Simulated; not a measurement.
# S4Nb2Na2, PBE: a self-consistent calculation at fixed positions

Program: an electronic-structure code (development build), plane waves with its own PAW datasets. The cell is a known structure type with other elements put in, at an estimated volume. It was generated, and needn't be a real material.

## Input

Lengths are in Å, energies in eV and positions fractional. Keys for the starting density, mixing and convergence are left out.

```yaml
crystal:
  lattice:
    - [1.67881, 2.90778, 0.0]
    - [-1.67881, 2.90778, 0.0]
    - [0.0, 0.0, 14.842687]
  atoms:
    - { symbol: S, position: [0.3333, 0.3334, 0.141] }
    - { symbol: S, position: [0.6666, 0.6667, 0.641] }
    - { symbol: S, position: [0.3333, 0.3334, 0.359] }
    - { symbol: S, position: [0.6667, 0.6667, 0.859] }
    - { symbol: Nb, position: [0.0, 0.0, 0.25] }
    - { symbol: Nb, position: [0.0, 0.0, 0.75] }
    - { symbol: Na, position: [0.0, 0.0, 0.0] }
    - { symbol: Na, position: [0.0, 0.0, 0.5] }
kpoints:
  mp_grid: { grid: [6, 6, 2], shift: [0.0, 0.0, 0.0] }
magnetization:
  spin_polarized: false
scf:
  occupations: { method: fermi_dirac }
  lower_state_search: "off"
hamiltonian:
  pseudopotentials: { kind: paw }
  xc: pbe
basis:
  ecutwfc: 420
```

## Result

- Free energy: -15695.4602 eV per cell, -1961.9325 eV per atom (its zero depends on the PAW datasets)
- Energy extrapolated to zero smearing: -15695.4562 eV per cell
- Valence electrons: 68
- k-points at the start of the run: 26
- Spin: not polarised

Electrons near each atom are the smooth valence density's integral over a sphere (radii in Å: S 1.32, Nb 1.40, Na 1.40). The spheres may overlap, only waves up to 11 Å⁻¹ are summed, and the values aren't ionic charges.

| Atom | Electrons |
|---|---|
| S 1 | 5.49 |
| S 2 | 5.49 |
| S 3 | 5.49 |
| S 4 | 5.49 |
| Nb 5 | 11.39 |
| Nb 6 | 11.39 |
| Na 7 | 8.33 |
| Na 8 | 8.33 |

Long-wave Fourier components of the smooth valence density, as its integral over the cell times exp(-iG·r), in electrons:

| h k l | d, Å | Re | Im |
|---|---|---|---|
| 0 0 2 | 7.421 | -10.5 | 0.00 |
| 0 0 4 | 3.711 | 17.6 | 0.00 |
| 0 1 0 | 2.908 | 21.2 | 0.00 |
| 1 0 0 | 2.908 | 21.2 | 0.00 |
| 1 1 0 | 2.908 | 21.2 | 0.00 |
| 0 1 1 | 2.853 | -6.42 | 0.00 |
| 0 1 -1 | 2.853 | 6.42 | 0.00 |
| 1 1 1 | 2.853 | 6.42 | 0.00 |
| 1 1 -1 | 2.853 | -6.42 | 0.00 |
| 1 0 1 | 2.853 | -6.42 | 0.00 |
| 1 0 -1 | 2.853 | 6.42 | 0.00 |
| 0 1 2 | 2.707 | 1.69 | 0.00 |
| 0 1 -2 | 2.707 | 1.69 | 0.00 |
| 1 0 2 | 2.707 | 1.69 | 0.00 |

This state isn't known to be the ground state.
